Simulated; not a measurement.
# MgCNi3, PBE with spin-orbit coupling: a self-consistent calculation at fixed positions

Program: an electronic-structure code (development build), plane waves with its own PAW datasets. The cell is strained, with displaced atoms. It was generated, and needn't be a real material.

## Input

Lengths are in Å, energies in eV and positions fractional. Keys for the starting density, mixing and convergence are left out.

```yaml
crystal:
  lattice:
    - [3.86671, 0.00178, -0.017979]
    - [0.00178, 3.780035, 0.051069]
    - [-0.017979, 0.051069, 3.832727]
  atoms:
    - { symbol: Mg, position: [0.992015, 0.986067, 0.027017] }
    - { symbol: C, position: [0.510817, 0.520179, 0.509932] }
    - { symbol: Ni, position: [0.004274, 0.513451, 0.4737], spin: 2, spin_axis: [-0.00469, 0.01332, 0.9999] }
    - { symbol: Ni, position: [0.477442, 0.974385, 0.500568], spin: 2, spin_axis: [-0.00469, 0.01332, 0.9999] }
    - { symbol: Ni, position: [0.505189, 0.467439, 0.020215], spin: 2, spin_axis: [-0.00469, 0.01332, 0.9999] }
kpoints:
  mp_grid: { grid: [5, 5, 5], shift: [0.5, 0.0, 0.0] }
magnetization:
  noncollinear: true
  spin_orbit: true
scf:
  occupations: { method: fermi_dirac }
hamiltonian:
  pseudopotentials: { kind: paw_fr }
  xc: pbe
basis:
  ecutwfc: 420
```

## Result

- Free energy: -19695.1814 eV per cell, -3939.0363 eV per atom (its zero depends on the PAW datasets)
- Energy extrapolated to zero smearing: -19695.1232 eV per cell
- Valence electrons: 68
- k-points at the start of the run: 125
- Spin: spinor wavefunctions, with every site's spin moment under 0.01 μB

Electrons near each atom are the smooth valence density's integral over a sphere (radii in Å: Mg 1.40, C 1.06, Ni 1.38). The spheres may overlap, only waves up to 11 Å⁻¹ are summed, and the values aren't ionic charges.

| Atom | Electrons |
|---|---|
| Mg 1 | 9.25 |
| C 2 | 4.19 |
| Ni 3 | 18.15 |
| Ni 4 | 18.35 |
| Ni 5 | 18.17 |

Long-wave Fourier components of the smooth valence density, as its integral over the cell times exp(-iG·r), in electrons:

| h k l | d, Å | Re | Im |
|---|---|---|---|
| 1 0 0 | 3.867 | -9.85 | -1.45 |
| 0 0 1 | 3.832 | -10.0 | -5.51 |
| 0 1 0 | 3.779 | -9.77 | 1.69 |
| 1 0 -1 | 2.734 | -4.13 | 4.63 |
| 0 1 1 | 2.727 | -4.02 | -3.00 |
| 1 0 1 | 2.709 | -4.02 | 0.95 |
| 1 1 0 | 2.704 | -3.73 | 0.29 |
| 1 -1 0 | 2.701 | -4.46 | -3.66 |
| 0 1 -1 | 2.655 | -3.85 | -7.87 |
| 1 -1 -1 | 2.235 | 38.6 | -2.06 |
| 1 1 1 | 2.223 | 38.2 | 4.68 |
| 1 1 -1 | 2.196 | 36.6 | 5.70 |
| 1 -1 1 | 2.181 | 37.0 | -3.03 |
| 2 0 0 | 1.933 | 36.7 | 2.03 |

This state isn't known to be the ground state.
